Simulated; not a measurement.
# PrO2, PBEsol +U with spin-orbit coupling: a self-consistent calculation at fixed positions

Program: an electronic-structure code (development build), plane waves with its own PAW datasets. The cell is a known structure type with other elements put in, at an estimated volume, with no exact symmetry. It was generated, and needn't be a real material.

## Input

Lengths are in Å, energies in eV and positions fractional. Keys for the starting density, mixing and convergence are left out.

```yaml
crystal:
  lattice:
    - [0.0, 2.67265653, 2.67265653]
    - [2.67265653, 0.0, 2.67265653]
    - [2.67265653, 2.67265653, 0.0]
  atoms:
    - { symbol: Pr, position: [0.005371282, 0.980325941, 0.971323772] }
    - { symbol: O, position: [0.271206393, 0.25772105, 0.231997887] }
    - { symbol: O, position: [0.730915754, 0.742952589, 0.757089749] }
kpoints:
  mp_grid: { grid: [6, 6, 6], shift: [0.0, 0.0, 0.0] }
magnetization:
  noncollinear: true
  spin_orbit: true
scf:
  occupations: { method: fermi_dirac, width: 0.0276 }
hamiltonian:
  pseudopotentials: { kind: paw_fr }
  xc: pbesol
  hubbard:
    projectors: all-electron-ortho-atomic
    sites: [{ species: Pr, l: f, u_eff: 5.96 }]
basis:
  ecutwfc: 420
```

## Result

- Free energy: -7970.6481 eV per cell, -2656.8827 eV per atom (its zero depends on the PAW datasets)
- Energy extrapolated to zero smearing: -7970.6455 eV per cell
- Valence electrons: 25
- k-points at the start of the run: 112
- Spin: spinor wavefunctions, with every site's spin moment under 0.01 μB

Electrons near each atom are the smooth valence density's integral over a sphere (radii in Å: Pr 1.40, O 0.95). The spheres may overlap, only waves up to 11 Å⁻¹ are summed, and the values aren't ionic charges.

| Atom | Electrons |
|---|---|
| Pr 1 | 10.62 |
| O 2 | 5.70 |
| O 3 | 5.70 |

Eigenvalues of the Hubbard occupation matrices (spin and orbital together):

- Pr 1 4f: 0.02 0.02 0.02 0.02 0.02 0.02 0.03 0.03 0.03 0.03 0.09 0.09 0.78 0.78

Long-wave Fourier components of the smooth valence density, as its integral over the cell times exp(-iG·r), in electrons:

| h k l | d, Å | Re | Im |
|---|---|---|---|
| 0 0 1 | 3.086 | 6.41 | 1.06 |
| 0 1 0 | 3.086 | 5.32 | 0.71 |
| 1 0 0 | 3.086 | 4.62 | -0.18 |
| 1 1 1 | 3.086 | 6.44 | 1.55 |
| 0 1 1 | 2.673 | -3.91 | 1.12 |
| 1 0 1 | 2.673 | -3.75 | 0.45 |
| 1 1 0 | 2.673 | -3.62 | 0.49 |
| 0 1 -1 | 1.890 | 7.39 | -0.31 |
| 1 0 -1 | 1.890 | 7.29 | -0.62 |
| 1 1 2 | 1.890 | 7.23 | 1.16 |
| 1 2 1 | 1.890 | 7.24 | 0.85 |
| 1 -1 0 | 1.890 | 7.42 | -0.32 |
| 2 1 1 | 1.890 | 7.27 | 0.54 |
| 0 1 2 | 1.612 | 0.28 | 0.35 |

A later search on this cell and these settings reached a state 301 meV per atom lower, so the state above isn't the ground state. An open f shell has many self-consistent states, and a run often ends in a higher one.
